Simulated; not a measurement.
# Ba2CaOsI6, PBE: a self-consistent calculation at fixed positions

Program: an electronic-structure code (development build), plane waves with its own PAW datasets. The cell is a known structure type with other elements put in, at an estimated volume. It was generated, and needn't be a real material.

## Input

Lengths are in Å, energies in eV and positions fractional. Keys for the starting density, mixing and convergence are left out.

```yaml
crystal:
  lattice:
    - [0.0, 5.622593, 5.622593]
    - [5.622593, 0.0, 5.622593]
    - [5.622593, 5.622593, 0.0]
  atoms:
    - { symbol: Ba, position: [0.25, 0.25, 0.25] }
    - { symbol: Ba, position: [0.75, 0.75, 0.75] }
    - { symbol: Ca, position: [0.5, 0.5, 0.5] }
    - { symbol: Os, position: [0.0, 0.0, 0.0] }
    - { symbol: I, position: [0.767, 0.233, 0.233] }
    - { symbol: I, position: [0.233, 0.767, 0.233] }
    - { symbol: I, position: [0.233, 0.767, 0.767] }
    - { symbol: I, position: [0.767, 0.233, 0.767] }
    - { symbol: I, position: [0.233, 0.233, 0.767] }
    - { symbol: I, position: [0.767, 0.767, 0.233] }
kpoints:
  mp_grid: { grid: [3, 3, 3], shift: [0.0, 0.0, 0.0] }
magnetization:
  spin_polarized: false
scf:
  occupations: { method: gaussian, width: 0.0138 }
  lower_state_search: "off"
hamiltonian:
  pseudopotentials: { kind: paw }
  xc: pbe
basis:
  ecutwfc: 420
```

## Result

- Free energy: -70184.9208 eV per cell, -7018.4921 eV per atom (its zero depends on the PAW datasets)
- Energy extrapolated to zero smearing: -70184.9189 eV per cell
- Valence electrons: 148
- k-points at the start of the run: 4
- Spin: not polarised

Electrons near each atom are the smooth valence density's integral over a sphere (radii in Å: Ba 1.40, Ca 1.40, Os 1.40, I 1.40). The spheres may overlap, only waves up to 11 Å⁻¹ are summed, and the values aren't ionic charges.

| Atom | Electrons |
|---|---|
| Ba 1 | 7.27 |
| Ba 2 | 7.27 |
| Ca 3 | 8.55 |
| Os 4 | 15.14 |
| I 5 | 15.20 |
| I 6 | 15.20 |
| I 7 | 15.20 |
| I 8 | 15.20 |
| I 9 | 15.20 |
| I 10 | 15.20 |

Long-wave Fourier components of the smooth valence density, as its integral over the cell times exp(-iG·r), in electrons:

| h k l | d, Å | Re | Im |
|---|---|---|---|
| 0 0 1 | 6.492 | 15.2 | 0.00 |
| 0 1 0 | 6.492 | 15.2 | 0.00 |
| 1 0 0 | 6.492 | 15.2 | 0.00 |
| 1 1 1 | 6.492 | 15.2 | 0.00 |
| 0 1 1 | 5.623 | 37.4 | 0.00 |
| 1 0 1 | 5.623 | 37.4 | 0.00 |
| 1 1 0 | 5.623 | 37.4 | 0.00 |
| 1 2 1 | 3.976 | 4.68 | 0.00 |
| 2 1 1 | 3.976 | 4.68 | 0.00 |
| 0 1 -1 | 3.976 | 4.68 | 0.00 |
| 1 0 -1 | 3.976 | 4.68 | 0.00 |
| 1 1 2 | 3.976 | 4.68 | 0.00 |
| 1 -1 0 | 3.976 | 4.68 | 0.00 |
| 0 1 2 | 3.391 | 1.92 | 0.00 |

This state isn't known to be the ground state.
